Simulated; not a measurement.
# Fe2Ge2Er, r2SCAN: a self-consistent calculation at fixed positions

Program: an electronic-structure code (development build), plane waves with its own PAW datasets. The cell is disordered. It was generated, and needn't be a real material.

## Input

Lengths are in Å, energies in eV and positions fractional. Keys for the starting density, mixing and convergence are left out.

```yaml
crystal:
  lattice:
    - [4.991556, -0.577117, 0.95737]
    - [-0.62906, 4.335694, 0.463272]
    - [0.295082, 0.558526, 4.031396]
  atoms:
    - { symbol: Fe, position: [0.349716, 0.212513, 0.695609] }
    - { symbol: Fe, position: [0.683281, 0.533053, 0.888562] }
    - { symbol: Ge, position: [0.002304, 0.312686, 0.106027] }
    - { symbol: Ge, position: [0.731935, 0.794705, 0.303562] }
    - { symbol: Er, position: [0.214166, 0.761298, 0.373617] }
kpoints:
  mp_grid: { grid: [4, 5, 5], shift: [0.5, 0.5, 0.5] }
magnetization:
  spin_polarized: false
scf:
  occupations: { method: fermi_dirac }
  lower_state_search: standard
hamiltonian:
  pseudopotentials: { kind: paw }
  xc: r2scan
basis:
  ecutwfc: 500
```

## Result

- Free energy: -29669.4289 eV per cell, -5933.8858 eV per atom (its zero depends on the PAW datasets)
- Energy extrapolated to zero smearing: -29669.1864 eV per cell
- Valence electrons: 82
- k-points at the start of the run: 50
- Spin: not polarised

Electrons near each atom are the smooth valence density's integral over a sphere (radii in Å: Fe 1.40, Ge 1.40, Er 1.40). The spheres may overlap, only waves up to 11 Å⁻¹ are summed, and the values aren't ionic charges.

| Atom | Electrons |
|---|---|
| Fe 1 | 15.68 |
| Fe 2 | 15.92 |
| Ge 3 | 13.42 |
| Ge 4 | 13.57 |
| Er 5 | 20.40 |

Long-wave Fourier components of the smooth valence density, as its integral over the cell times exp(-iG·r), in electrons:

| h k l | d, Å | Re | Im |
|---|---|---|---|
| 1 0 0 | 4.734 | 0.82 | -4.68 |
| 0 1 0 | 4.089 | -9.91 | 7.43 |
| 0 0 1 | 3.779 | -1.12 | -8.41 |
| 1 -1 0 | 3.695 | 6.07 | -10.5 |
| 1 0 1 | 3.533 | 5.53 | 1.36 |
| 0 1 1 | 3.315 | 9.21 | -21.7 |
| 1 1 1 | 2.749 | -3.62 | -25.0 |
| 1 1 0 | 2.715 | -7.05 | -11.2 |
| 1 -1 -1 | 2.683 | -12.8 | -9.68 |
| 1 -1 1 | 2.603 | 24.4 | 17.8 |
| 1 0 -1 | 2.589 | 3.09 | 31.1 |
| 0 1 -1 | 2.434 | -31.7 | -7.82 |
| 2 -1 0 | 2.384 | -18.0 | 33.2 |
| 2 0 0 | 2.367 | -20.3 | -5.31 |

This state isn't known to be the ground state.
